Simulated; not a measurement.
# LaS2Cs, PBE: a self-consistent calculation at fixed positions

Program: an electronic-structure code (development build), plane waves with its own PAW datasets. The cell is a known structure type with other elements put in, at an estimated volume. It was generated, and needn't be a real material.

## Input

Lengths are in Å, energies in eV and positions fractional. Keys for the starting density, mixing and convergence are left out.

```yaml
crystal:
  lattice:
    - [4.397016, 0.0, 0.0]
    - [-2.198508, 3.807933, 0.0]
    - [-2.198508, 1.269311, 7.823055]
  atoms:
    - { symbol: La, position: [0.5, 0.5, 0.5] }
    - { symbol: S, position: [0.2337, 0.7663, 0.7011] }
    - { symbol: S, position: [0.7663, 0.2337, 0.2989] }
    - { symbol: Cs, position: [0.0, 0.0, 0.0] }
kpoints:
  mp_grid: { grid: [5, 5, 3], shift: [0.5, 0.5, 0.5] }
magnetization:
  spin_polarized: false
scf:
  occupations: { method: fermi_dirac }
  lower_state_search: "off"
hamiltonian:
  pseudopotentials: { kind: paw }
  xc: pbe
basis:
  ecutwfc: 420
```

## Result

- Free energy: -13732.4735 eV per cell, -3433.1184 eV per atom (its zero depends on the PAW datasets)
- Energy extrapolated to zero smearing: -13732.4735 eV per cell
- Valence electrons: 32
- k-points at the start of the run: 24
- Spin: not polarised

Electrons near each atom are the smooth valence density's integral over a sphere (radii in Å: La 1.40, S 1.32, Cs 1.40). The spheres may overlap, only waves up to 11 Å⁻¹ are summed, and the values aren't ionic charges.

| Atom | Electrons |
|---|---|
| La 1 | 8.10 |
| S 2 | 5.32 |
| S 3 | 5.32 |
| Cs 4 | 6.71 |

Long-wave Fourier components of the smooth valence density, as its integral over the cell times exp(-iG·r), in electrons:

| h k l | d, Å | Re | Im |
|---|---|---|---|
| 0 0 1 | 7.823 | -5.02 | 0.00 |
| 0 0 2 | 3.912 | 3.98 | 0.00 |
| 0 1 0 | 3.759 | -0.30 | 0.00 |
| 1 0 0 | 3.759 | -0.30 | 0.00 |
| 1 -1 -1 | 3.759 | -0.30 | 0.00 |
| 0 1 1 | 3.622 | 2.40 | 0.00 |
| 1 0 -1 | 3.622 | 2.40 | 0.00 |
| 1 -1 0 | 3.622 | 2.40 | 0.00 |
| 1 -1 -2 | 3.194 | 13.3 | 0.00 |
| 0 1 -1 | 3.194 | 13.3 | 0.00 |
| 1 0 1 | 3.194 | 13.3 | 0.00 |
| 0 1 2 | 2.957 | 1.56 | 0.00 |
| 1 0 -2 | 2.957 | 1.56 | 0.00 |
| 1 -1 1 | 2.957 | 1.56 | 0.00 |

This state isn't known to be the ground state.
